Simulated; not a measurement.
# CH4, BLYP: a self-consistent calculation at fixed positions

Program: an electronic-structure code (development build), plane waves with its own PAW datasets. The system is an isolated atom, molecule or cluster in a periodic box.

## Input

Lengths are in Å, energies in eV and positions fractional. Keys for the starting density, mixing and convergence are left out.

```yaml
crystal:
  lattice:
    - [12.586303, 0.0, 0.0]
    - [0.0, 12.544628, 0.0]
    - [0.0, 0.0, 12.221776]
  atoms:
    - { symbol: C, position: [0.505517872, 0.492946109, 0.484092872] }
    - { symbol: H, position: [0.572281894, 0.492052309, 0.443866804] }
    - { symbol: H, position: [0.488026674, 0.570860952, 0.532960388] }
    - { symbol: H, position: [0.427718106, 0.470306351, 0.440475237] }
    - { symbol: H, position: [0.508966374, 0.429139048, 0.559524763] }
kpoints:
  mp_grid: { grid: [1, 1, 1], shift: [0.0, 0.0, 0.0] }
magnetization:
  spin_polarized: false
scf:
  occupations: { method: gaussian, width: 0.1928 }
  lower_state_search: "off"
hamiltonian:
  pseudopotentials: { kind: paw }
  xc: blyp
basis:
  ecutwfc: 420
```

## Result

- Free energy: -316.0559 eV per cell, -63.2112 eV per atom (its zero depends on the PAW datasets)
- Energy extrapolated to zero smearing: -316.0559 eV per cell
- Valence electrons: 8
- k-points at the start of the run: 1
- Spin: not polarised

Electrons near each atom are the smooth valence density's integral over a sphere (radii in Å: C 1.06, H 0.66). The spheres may overlap, only waves up to 11 Å⁻¹ are summed, and the values aren't ionic charges.

| Atom | Electrons |
|---|---|
| C 1 | 4.44 |
| H 2 | 1.03 |
| H 3 | 0.79 |
| H 4 | 0.80 |
| H 5 | 0.74 |

Long-wave Fourier components of the smooth valence density, as its integral over the cell times exp(-iG·r), in electrons:

| h k l | d, Å | Re | Im |
|---|---|---|---|
| 1 0 0 | 12.586 | -7.59 | 0.12 |
| 0 1 0 | 12.545 | -7.56 | -0.40 |
| 0 0 1 | 12.222 | -7.53 | -0.52 |
| 1 1 0 | 8.885 | 7.17 | 0.25 |
| 1 -1 0 | 8.885 | 7.16 | -0.49 |
| 1 0 1 | 8.768 | 7.14 | 0.33 |
| 1 0 -1 | 8.768 | 7.16 | -0.56 |
| 0 1 1 | 8.754 | 7.10 | 0.90 |
| 0 1 -1 | 8.754 | 7.15 | -0.19 |
| 1 1 1 | 7.187 | -6.74 | -0.66 |
| 1 1 -1 | 7.187 | -6.79 | 0.23 |
| 1 -1 1 | 7.187 | -6.77 | -0.06 |
| 1 -1 -1 | 7.187 | -6.74 | 0.95 |
| 2 0 0 | 6.293 | 6.47 | -0.22 |

This state isn't known to be the ground state.
